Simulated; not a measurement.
# NiCu2O2, HSE06: a self-consistent calculation at fixed positions

Program: an electronic-structure code (development build), plane waves with its own PAW datasets. The cell is a known structure type with other elements put in, at an estimated volume. It was generated, and needn't be a real material.

## Input

Lengths are in Å, energies in eV and positions fractional. Keys for the starting density, mixing and convergence are left out.

```yaml
crystal:
  lattice:
    - [2.724979, 0.0, 0.0]
    - [-1.362489, 0.786634, 7.477128]
    - [1.362489, -2.359903, 0.0]
  atoms:
    - { symbol: Ni, position: [0.0, 0.0, 0.0] }
    - { symbol: Cu, position: [0.21395, 0.64185, 0.21395] }
    - { symbol: Cu, position: [0.78605, 0.35815, 0.78605] }
    - { symbol: O, position: [0.37589, 0.12767, 0.37589] }
    - { symbol: O, position: [0.62411, 0.87233, 0.62411] }
kpoints:
  mp_grid: { grid: [5, 1, 5], shift: [0, 0, 0] }
magnetization:
  spin_polarized: false
scf:
  occupations: { method: fermi_dirac }
hamiltonian:
  pseudopotentials: { kind: paw }
  xc: hse06
basis:
  ecutwfc: 420
```

## Result

The hybrid ran on the mesh above. Its free energy and density were then corrected to a 8×3×8 mesh, by adding the change that a PBE run showed between the two meshes.

- Free energy: -20216.7417 eV per cell, -4043.3483 eV per atom (its zero depends on the PAW datasets)
- Valence electrons: 68
- k-points at the start of the run: 9
- Spin: not polarised

Electrons near each atom are the smooth valence density's integral over a sphere (radii in Å: Ni 1.38, Cu 1.40, O 0.95). The spheres may overlap, only waves up to 11 Å⁻¹ are summed, and the values aren't ionic charges.

| Atom | Electrons |
|---|---|
| Ni 1 | 19.75 |
| Cu 2 | 18.52 |
| Cu 3 | 18.52 |
| O 4 | 5.79 |
| O 5 | 5.79 |

Long-wave Fourier components of the smooth valence density, as its integral over the cell times exp(-iG·r), in electrons:

| h k l | d, Å | Re | Im |
|---|---|---|---|
| 0 1 0 | 7.477 | 2.16 | 0.00 |
| 0 2 0 | 3.739 | 7.84 | 0.00 |
| 0 3 0 | 2.492 | 30.2 | 0.00 |
| 1 0 0 | 2.347 | 12.4 | 0.00 |
| 1 -1 1 | 2.347 | 12.4 | 0.00 |
| 0 0 1 | 2.347 | 12.4 | 0.00 |
| 1 0 1 | 2.309 | -11.1 | 0.00 |
| 1 -1 0 | 2.309 | -11.1 | 0.00 |
| 0 1 -1 | 2.309 | -11.1 | 0.00 |
| 1 1 0 | 2.175 | 19.5 | 0.00 |
| 1 -2 1 | 2.175 | 19.5 | 0.00 |
| 0 1 1 | 2.175 | 19.5 | 0.00 |
| 1 1 1 | 2.089 | 37.0 | 0.00 |
| 1 -2 0 | 2.089 | 37.0 | 0.00 |

This state isn't known to be the ground state.
